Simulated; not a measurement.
# SBeO4, HSE06: a self-consistent calculation at fixed positions

Program: an electronic-structure code (development build), plane waves with its own PAW datasets. The cell matches entry 1528540 of the Crystallography Open Database, at 1.024 times its volume per atom.

## Input

Lengths are in Å, energies in eV and positions fractional. Keys for the starting density, mixing and convergence are left out.

```yaml
crystal:
  lattice:
    - [0.0, 4.525132, 0.0]
    - [4.525132, 0.0, 0.0]
    - [2.262566, 2.262566, -3.476994]
  atoms:
    - { symbol: S, position: [0.0, 0.0, 0.0] }
    - { symbol: Be, position: [0.75, 0.25, 0.5] }
    - { symbol: O, position: [0.364, 0.002, 0.74] }
    - { symbol: O, position: [0.998, 0.104, 0.26] }
    - { symbol: O, position: [0.896, 0.258, 0.74] }
    - { symbol: O, position: [0.742, 0.636, 0.26] }
kpoints:
  mp_grid: { grid: [3, 3, 3], shift: [0, 0, 0] }
magnetization:
  spin_polarized: false
scf:
  occupations: { method: fermi_dirac, width: 0.1334 }
hamiltonian:
  pseudopotentials: { kind: paw }
  xc: hse06
basis:
  ecutwfc: 420
```

## Result

The hybrid ran on the mesh above. Its free energy and density were then corrected to a 5×5×5 mesh, by adding the change that a PBE run showed between the two meshes.

- Free energy: -3265.2665 eV per cell, -544.2111 eV per atom (its zero depends on the PAW datasets)
- Valence electrons: 32
- k-points at the start of the run: 6
- Spin: not polarised

Electrons near each atom are the smooth valence density's integral over a sphere (radii in Å: S 1.32, Be 1.31, O 0.95). The spheres may overlap, only waves up to 11 Å⁻¹ are summed, and the values aren't ionic charges.

| Atom | Electrons |
|---|---|
| S 1 | 9.49 |
| Be 2 | 5.16 |
| O 3 | 6.00 |
| O 4 | 6.00 |
| O 5 | 6.00 |
| O 6 | 6.00 |

Long-wave Fourier components of the smooth valence density, as its integral over the cell times exp(-iG·r), in electrons:

| h k l | d, Å | Re | Im |
|---|---|---|---|
| 0 1 0 | 3.793 | 8.48 | -5.10 |
| 0 1 1 | 3.793 | 8.48 | 5.10 |
| 1 0 0 | 3.793 | 8.48 | 5.10 |
| 1 0 1 | 3.793 | 8.48 | -5.10 |
| 0 0 1 | 3.477 | 0.86 | 0.00 |
| 1 1 1 | 3.200 | 3.16 | 0.00 |
| 1 -1 0 | 3.200 | 3.16 | 0.00 |
| 1 1 0 | 2.354 | 1.40 | -10.7 |
| 1 1 2 | 2.354 | 1.40 | 10.7 |
| 1 -1 1 | 2.354 | 1.40 | -10.7 |
| 1 -1 -1 | 2.354 | 1.40 | 10.7 |
| 0 2 1 | 2.263 | -5.82 | 0.00 |
| 2 0 1 | 2.263 | -5.82 | 0.00 |
| 0 1 2 | 2.063 | -3.12 | 2.35 |

This state isn't known to be the ground state.
